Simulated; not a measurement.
# Mn2As2Zn, HSE06: a self-consistent calculation at fixed positions

Program: an electronic-structure code (development build), plane waves with its own PAW datasets. The cell matches entry 1536588 of the Crystallography Open Database, at 1.020 times its volume per atom.

## Input

Lengths are in Å, energies in eV and positions fractional. Keys for the starting density, mixing and convergence are left out.

```yaml
crystal:
  lattice:
    - [4.125674, 0.0, 0.0]
    - [-2.062837, 3.57294, 0.0]
    - [0.0, 0.0, 6.614767]
  atoms:
    - { symbol: Mn, position: [0.3333, 0.6667, 0.36944] }
    - { symbol: Mn, position: [0.6667, 0.3333, 0.63056] }
    - { symbol: As, position: [0.3333, 0.6667, 0.76793] }
    - { symbol: As, position: [0.6667, 0.3333, 0.23207] }
    - { symbol: Zn, position: [0.0, 0.0, 0.0] }
kpoints:
  mp_grid: { grid: [3, 3, 2], shift: [0, 0, 0] }
magnetization:
  spin_polarized: false
scf:
  occupations: { method: fermi_dirac, width: 0.0768 }
hamiltonian:
  pseudopotentials: { kind: paw }
  xc: hse06
basis:
  ecutwfc: 420
```

## Result

The hybrid ran on the mesh above. Its free energy and density were then corrected to a 5×5×3 mesh, by adding the change that a PBE run showed between the two meshes.

- Free energy: -20822.9759 eV per cell, -4164.5952 eV per atom (its zero depends on the PAW datasets)
- Valence electrons: 72
- k-points at the start of the run: 8
- Spin: not polarised

Electrons near each atom are the smooth valence density's integral over a sphere (radii in Å: Mn 1.40, As 1.40, Zn 1.40). The spheres may overlap, only waves up to 11 Å⁻¹ are summed, and the values aren't ionic charges.

| Atom | Electrons |
|---|---|
| Mn 1 | 14.26 |
| Mn 2 | 14.26 |
| As 3 | 14.09 |
| As 4 | 14.09 |
| Zn 5 | 10.82 |

Long-wave Fourier components of the smooth valence density, as its integral over the cell times exp(-iG·r), in electrons:

| h k l | d, Å | Re | Im |
|---|---|---|---|
| 0 0 1 | 6.615 | -4.76 | 0.00 |
| 1 0 0 | 3.573 | -13.4 | 0.00 |
| 0 1 0 | 3.573 | -13.4 | 0.00 |
| 1 -1 0 | 3.573 | -13.4 | 0.00 |
| 0 0 2 | 3.307 | -13.7 | 0.00 |
| 1 0 1 | 3.144 | 19.0 | 0.00 |
| 1 0 -1 | 3.144 | 10.4 | 0.00 |
| 0 1 1 | 3.144 | 10.4 | 0.00 |
| 0 1 -1 | 3.144 | 19.0 | 0.00 |
| 1 -1 1 | 3.144 | 10.4 | 0.00 |
| 1 -1 -1 | 3.144 | 19.0 | 0.00 |
| 0 1 2 | 2.427 | -2.34 | 0.00 |
| 0 1 -2 | 2.427 | 35.0 | 0.00 |
| 1 0 2 | 2.427 | 35.0 | 0.00 |

This state isn't known to be the ground state.
